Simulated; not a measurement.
# TiS2Li, HSE06: a self-consistent calculation at fixed positions

Program: an electronic-structure code (development build), plane waves with its own PAW datasets. The cell matches entry 1508368 of the Crystallography Open Database, at 1.006 times its volume per atom.

## Input

Lengths are in Å, energies in eV and positions fractional. Keys for the starting density, mixing and convergence are left out.

```yaml
crystal:
  lattice:
    - [3.415229, 0.0, 0.0]
    - [-1.707614, 2.957677, 0.0]
    - [0.0, 0.0, 5.711156]
  atoms:
    - { symbol: Ti, position: [0.0, 0.0, 0.0], spin: 1.0 }
    - { symbol: S, position: [0.3333, 0.6667, 0.25], spin: 0.0 }
    - { symbol: S, position: [0.6667, 0.3333, 0.75], spin: 0.0 }
    - { symbol: Li, position: [0.0, 0.0, 0.5], spin: 0.0 }
kpoints:
  mp_grid: { grid: [6, 6, 3], shift: [0, 0, 0] }
magnetization:
  spin_polarized: true
scf:
  occupations: { method: fermi_dirac, width: 0.023 }
hamiltonian:
  pseudopotentials: { kind: paw }
  xc: hse06
basis:
  ecutwfc: 420
```

## Result

- Free energy: -4514.9682 eV per cell, -1128.7421 eV per atom (its zero depends on the PAW datasets)
- Energy extrapolated to zero smearing: -4514.9682 eV per cell
- Valence electrons: 27
- k-points at the start of the run: 34
- Spin: collinear
- Total spin moment of the cell: about 1.0 μB

Electrons near each atom are the smooth valence density's integral over a sphere (radii in Å: Ti 1.40, S 1.32, Li 1.40). The spheres may overlap, only waves up to 11 Å⁻¹ are summed, and the values aren't ionic charges. The spin moments are the program's own, from other spheres that don't overlap.

| Atom | Electrons | Spin moment, μB |
|---|---|---|
| Ti 1 | 11.11 | 0.73 |
| S 2 | 5.58 | 0.00 |
| S 3 | 5.58 | 0.00 |
| Li 4 | 3.20 | 0.00 |

Long-wave Fourier components of the smooth valence density, as its integral over the cell times exp(-iG·r), in electrons:

| h k l | d, Å | Re | Im |
|---|---|---|---|
| 0 0 1 | 5.711 | 7.61 | 0.00 |
| 0 1 0 | 2.958 | 6.44 | 0.00 |
| 1 0 0 | 2.958 | 6.44 | 0.00 |
| 1 -1 0 | 2.958 | 6.44 | 0.00 |
| 0 0 2 | 2.856 | 3.77 | 0.00 |
| 0 1 1 | 2.626 | 8.29 | 0.00 |
| 0 1 -1 | 2.626 | 1.16 | 0.00 |
| 1 0 1 | 2.626 | 1.16 | 0.00 |
| 1 0 -1 | 2.626 | 8.29 | 0.00 |
| 1 -1 1 | 2.626 | 8.28 | 0.00 |
| 1 -1 -1 | 2.626 | 1.17 | 0.00 |
| 0 1 2 | 2.054 | 7.38 | 0.00 |
| 0 1 -2 | 2.054 | 7.24 | 0.00 |
| 1 0 2 | 2.054 | 7.24 | 0.00 |

This state isn't known to be the ground state. A hybrid can settle in a wrong state on a partly filled d or f shell, so these values are doubtful.
